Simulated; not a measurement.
# Ba2MgMoO6, a composed functional: a self-consistent calculation at fixed positions

Program: an electronic-structure code (development build), plane waves with its own PAW datasets. The cell is a known structure type with other elements put in, at an estimated volume. It was generated, and needn't be a real material.

## Input

Lengths are in Å, energies in eV and positions fractional. Keys for the starting density, mixing and convergence are left out.

```yaml
crystal:
  lattice:
    - [0.0, 4.080022, 4.080022]
    - [4.080022, 0.0, 4.080022]
    - [4.080022, 4.080022, 0.0]
  atoms:
    - { symbol: Ba, position: [0.25, 0.25, 0.25] }
    - { symbol: Ba, position: [0.75, 0.75, 0.75] }
    - { symbol: Mg, position: [0.0, 0.0, 0.0] }
    - { symbol: Mo, position: [0.5, 0.5, 0.5] }
    - { symbol: O, position: [0.73797, 0.26203, 0.26203] }
    - { symbol: O, position: [0.26203, 0.73797, 0.26203] }
    - { symbol: O, position: [0.26203, 0.73797, 0.73797] }
    - { symbol: O, position: [0.73797, 0.26203, 0.73797] }
    - { symbol: O, position: [0.26203, 0.26203, 0.73797] }
    - { symbol: O, position: [0.73797, 0.73797, 0.26203] }
kpoints:
  mp_grid: { grid: [2, 2, 2], shift: [0, 0, 0] }
magnetization:
  spin_polarized: false
scf:
  occupations: { method: fermi_dirac }
hamiltonian:
  pseudopotentials: { kind: paw }
  xc:
    exchange: pbe
    correlation: pbe
    exx: { coeff: 0.488, omega: 0.215 }
basis:
  ecutwfc: 420
```

## Result

The hybrid ran on the mesh above. Its free energy and density were then corrected to a 4×4×4 mesh, by adding the change that a PBE run showed between the two meshes.

- Free energy: -22215.7013 eV per cell, -2221.5701 eV per atom (its zero depends on the PAW datasets)
- Valence electrons: 80
- k-points at the start of the run: 3
- Spin: not polarised

Electrons near each atom are the smooth valence density's integral over a sphere (radii in Å: Ba 1.40, Mg 1.40, Mo 1.40, O 0.95). The spheres may overlap, only waves up to 11 Å⁻¹ are summed, and the values aren't ionic charges.

| Atom | Electrons |
|---|---|
| Ba 1 | 7.36 |
| Ba 2 | 7.36 |
| Mg 3 | 9.38 |
| Mo 4 | 13.40 |
| O 5 | 5.77 |
| O 6 | 5.77 |
| O 7 | 5.77 |
| O 8 | 5.77 |
| O 9 | 5.77 |
| O 10 | 5.77 |

Long-wave Fourier components of the smooth valence density, as its integral over the cell times exp(-iG·r), in electrons:

| h k l | d, Å | Re | Im |
|---|---|---|---|
| 0 0 1 | 4.711 | -4.46 | 0.00 |
| 0 1 0 | 4.711 | -4.46 | 0.00 |
| 1 0 0 | 4.711 | -4.46 | 0.00 |
| 1 1 1 | 4.711 | -4.46 | 0.00 |
| 0 1 1 | 4.080 | 17.4 | 0.00 |
| 1 0 1 | 4.080 | 17.4 | 0.00 |
| 1 1 0 | 4.080 | 17.4 | 0.00 |
| 0 1 -1 | 2.885 | 11.6 | 0.00 |
| 1 0 -1 | 2.885 | 11.6 | 0.00 |
| 1 1 2 | 2.885 | 11.6 | 0.00 |
| 1 -1 0 | 2.885 | 11.6 | 0.00 |
| 1 2 1 | 2.885 | 11.6 | 0.00 |
| 2 1 1 | 2.885 | 11.6 | 0.00 |
| 0 1 2 | 2.460 | 1.26 | 0.00 |

This state isn't known to be the ground state.
